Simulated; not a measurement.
# CrKP2S7, r2SCAN: a self-consistent calculation at fixed positions

Program: an electronic-structure code (development build), plane waves with its own PAW datasets. The cell is a slab in vacuum. It was generated, and needn't be a real material.

## Input

Lengths are in Å, energies in eV and positions fractional. Keys for the starting density, mixing and convergence are left out.

```yaml
crystal:
  lattice:
    - [6.281107, 0.0, 0.0]
    - [0.408264, 6.266767, 0.0]
    - [0.0, 0.0, 22.19451386]
  atoms:
    - { symbol: Cr, position: [0.134539, 0.39846, 0.61702248] }
    - { symbol: K, position: [0.552177, 0.04365, 0.44502323] }
    - { symbol: P, position: [0.02807, 0.958358, 0.57500367] }
    - { symbol: P, position: [0.127657, 0.624233, 0.45803399] }
    - { symbol: S, position: [0.897562, 0.728501, 0.61226054] }
    - { symbol: S, position: [0.321522, 0.472465, 0.52526169] }
    - { symbol: S, position: [0.855476, 0.484756, 0.43381242] }
    - { symbol: S, position: [0.310007, 0.040188, 0.61594295] }
    - { symbol: S, position: [0.836493, 0.228924, 0.57615606] }
    - { symbol: S, position: [0.292582, 0.627961, 0.38297753] }
    - { symbol: S, position: [0.069329, 0.924995, 0.4815619] }
kpoints:
  mp_grid: { grid: [3, 3, 1], shift: [0.0, 0.0, 0.0] }
magnetization:
  spin_polarized: true
scf:
  occupations: { method: fermi_dirac }
hamiltonian:
  pseudopotentials: { kind: paw }
  xc: r2scan
efield:
  axis: 3
  dipole_correction: true
basis:
  ecutwfc: 500
```

## Result

- Free energy: -12788.6845 eV per cell, -1162.6077 eV per atom (its zero depends on the PAW datasets)
- Energy extrapolated to zero smearing: -12788.6340 eV per cell
- Valence electrons: 75
- k-points at the start of the run: 5
- Spin: collinear
- Total spin moment of the cell: about 3.0 μB

Electrons near each atom are the smooth valence density's integral over a sphere (radii in Å: Cr 1.40, K 1.40, P 1.39, S 1.32). The spheres may overlap, only waves up to 11 Å⁻¹ are summed, and the values aren't ionic charges. The spin moments are the program's own, from other spheres that don't overlap.

| Atom | Electrons | Spin moment, μB |
|---|---|---|
| Cr 1 | 13.05 | 3.16 |
| K 2 | 7.79 | 0.00 |
| P 3 | 5.78 | 0.01 |
| P 4 | 5.77 | 0.01 |
| S 5 | 5.63 | -0.02 |
| S 6 | 5.39 | -0.09 |
| S 7 | 5.34 | -0.11 |
| S 8 | 5.41 | -0.04 |
| S 9 | 5.49 | -0.05 |
| S 10 | 5.44 | -0.09 |
| S 11 | 5.71 | 0.01 |

Long-wave Fourier components of the smooth valence density, as its integral over the cell times exp(-iG·r), in electrons:

| h k l | d, Å | Re | Im |
|---|---|---|---|
| 0 0 1 | 22.195 | -63.4 | 11.6 |
| 0 0 2 | 11.097 | 34.6 | -15.8 |
| 0 0 3 | 7.398 | -3.07 | 10.1 |
| 1 0 0 | 6.268 | 16.4 | -15.1 |
| 0 1 0 | 6.267 | -5.95 | -2.40 |
| 1 0 1 | 6.032 | -8.72 | 21.6 |
| 1 0 -1 | 6.032 | -17.8 | 1.51 |
| 0 1 1 | 6.031 | 10.9 | 1.49 |
| 0 1 -1 | 6.031 | -2.99 | 2.26 |
| 0 0 4 | 5.549 | -17.6 | 2.27 |
| 1 0 2 | 5.457 | -1.50 | -18.5 |
| 1 0 -2 | 5.457 | 12.4 | 11.9 |
| 0 1 2 | 5.457 | -9.70 | 0.59 |
| 0 1 -2 | 5.457 | 11.4 | -1.39 |

This state isn't known to be the ground state.
